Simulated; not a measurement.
# TlSi3, PBE with spin-orbit coupling: a self-consistent calculation at fixed positions

Program: an electronic-structure code (development build), plane waves with its own PAW datasets. The cell is a known structure type with other elements put in, at an estimated volume. It was generated, and needn't be a real material.

## Input

Lengths are in Å, energies in eV and positions fractional. Keys for the starting density, mixing and convergence are left out.

```yaml
crystal:
  lattice:
    - [0.0, 2.997084, 0.0]
    - [2.997084, 0.0, 0.0]
    - [1.498542, 1.498542, -3.831709]
  atoms:
    - { symbol: Tl, position: [0.0, 0.0, 0.0] }
    - { symbol: Si, position: [0.5, 0.5, 0.0] }
    - { symbol: Si, position: [0.75, 0.25, 0.5] }
    - { symbol: Si, position: [0.25, 0.75, 0.5] }
kpoints:
  mp_grid: { grid: [6, 6, 5], shift: [0.5, 0.5, 0.5] }
magnetization:
  noncollinear: true
  spin_orbit: true
scf:
  occupations: { method: cold, width: 0.2773 }
hamiltonian:
  pseudopotentials: { kind: paw_fr }
  xc: pbe
basis:
  ecutwfc: 420
```

## Result

- Free energy: -13363.1659 eV per cell, -3340.7915 eV per atom (its zero depends on the PAW datasets)
- Energy extrapolated to zero smearing: -13363.1634 eV per cell
- Valence electrons: 25
- k-points at the start of the run: 54
- Spin: spinor wavefunctions, with every site's spin moment under 0.01 μB

Electrons near each atom are the smooth valence density's integral over a sphere (radii in Å: Tl 1.40, Si 1.40). The spheres may overlap, only waves up to 11 Å⁻¹ are summed, and the values aren't ionic charges.

| Atom | Electrons |
|---|---|
| Tl 1 | 13.66 |
| Si 2 | 6.50 |
| Si 3 | 5.84 |
| Si 4 | 5.84 |

Long-wave Fourier components of the smooth valence density, as its integral over the cell times exp(-iG·r), in electrons:

| h k l | d, Å | Re | Im |
|---|---|---|---|
| 0 0 1 | 3.832 | 6.50 | 0.00 |
| 0 1 0 | 2.791 | 5.31 | 0.00 |
| 0 1 1 | 2.791 | 5.30 | 0.00 |
| 1 0 0 | 2.791 | 5.31 | 0.00 |
| 1 0 1 | 2.791 | 5.30 | 0.00 |
| 1 1 1 | 2.119 | 4.09 | 0.00 |
| 1 -1 0 | 2.119 | 4.09 | 0.00 |
| 0 1 2 | 1.944 | 3.59 | 0.00 |
| 0 1 -1 | 1.944 | 3.60 | 0.00 |
| 1 0 2 | 1.944 | 3.59 | 0.00 |
| 1 0 -1 | 1.944 | 3.60 | 0.00 |
| 0 0 2 | 1.916 | 3.61 | 0.00 |
| 1 1 0 | 1.855 | 2.98 | 0.00 |
| 1 1 2 | 1.855 | 2.99 | 0.00 |

This state isn't known to be the ground state.
